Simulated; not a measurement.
# ZrGa2Os2, r2SCAN: a self-consistent calculation at fixed positions

Program: an electronic-structure code (development build), plane waves with its own PAW datasets. The cell is a known structure type with other elements put in, then strained and with its atoms displaced. It was generated, and needn't be a real material.

## Input

Lengths are in Å, energies in eV and positions fractional. Keys for the starting density, mixing and convergence are left out.

```yaml
crystal:
  lattice:
    - [-0.021334, 4.197174, 0.040463]
    - [4.230544, -0.021334, 0.019713]
    - [2.081551, 2.0406, -4.738229]
  atoms:
    - { symbol: Zr, position: [0.9818, 0.080685, 0.987725] }
    - { symbol: Ga, position: [0.34425, 0.39013, 0.261288] }
    - { symbol: Ga, position: [0.662769, 0.700165, 0.666482] }
    - { symbol: Os, position: [0.794714, 0.236023, 0.512101] }
    - { symbol: Os, position: [0.283683, 0.726669, 0.480023] }
kpoints:
  mp_grid: { grid: [5, 5, 4], shift: [0.5, 0.0, 0.0] }
magnetization:
  spin_polarized: false
scf:
  occupations: { method: fermi_dirac }
  lower_state_search: "off"
hamiltonian:
  pseudopotentials: { kind: paw }
  xc: r2scan
basis:
  ecutwfc: 500
```

## Result

- Free energy: -34567.9545 eV per cell, -6913.5909 eV per atom (its zero depends on the PAW datasets)
- Energy extrapolated to zero smearing: -34567.9105 eV per cell
- Valence electrons: 70
- k-points at the start of the run: 51
- Spin: not polarised

Electrons near each atom are the smooth valence density's integral over a sphere (radii in Å: Zr 1.40, Ga 1.40, Os 1.40). The spheres may overlap, only waves up to 11 Å⁻¹ are summed, and the values aren't ionic charges.

| Atom | Electrons |
|---|---|
| Zr 1 | 9.74 |
| Ga 2 | 13.19 |
| Ga 3 | 13.55 |
| Os 4 | 15.42 |
| Os 5 | 15.37 |

Long-wave Fourier components of the smooth valence density, as its integral over the cell times exp(-iG·r), in electrons:

| h k l | d, Å | Re | Im |
|---|---|---|---|
| 0 0 1 | 4.768 | -23.0 | -1.40 |
| 0 1 0 | 3.881 | -5.17 | -0.53 |
| 1 0 0 | 3.869 | -2.88 | 0.92 |
| 0 1 1 | 3.853 | -3.10 | -1.99 |
| 1 0 1 | 3.813 | -8.64 | -0.57 |
| 1 -1 0 | 2.995 | 5.18 | 14.8 |
| 1 1 1 | 2.964 | 5.61 | -1.34 |
| 1 0 -1 | 2.558 | 21.1 | -4.04 |
| 0 1 -1 | 2.553 | 16.7 | -10.4 |
| 1 -1 -1 | 2.544 | 12.5 | -3.49 |
| 1 1 0 | 2.541 | 12.9 | -1.75 |
| 0 1 2 | 2.529 | 16.1 | 0.40 |
| 1 -1 1 | 2.528 | 13.5 | -4.09 |
| 1 0 2 | 2.510 | 21.5 | 6.83 |

This state isn't known to be the ground state.
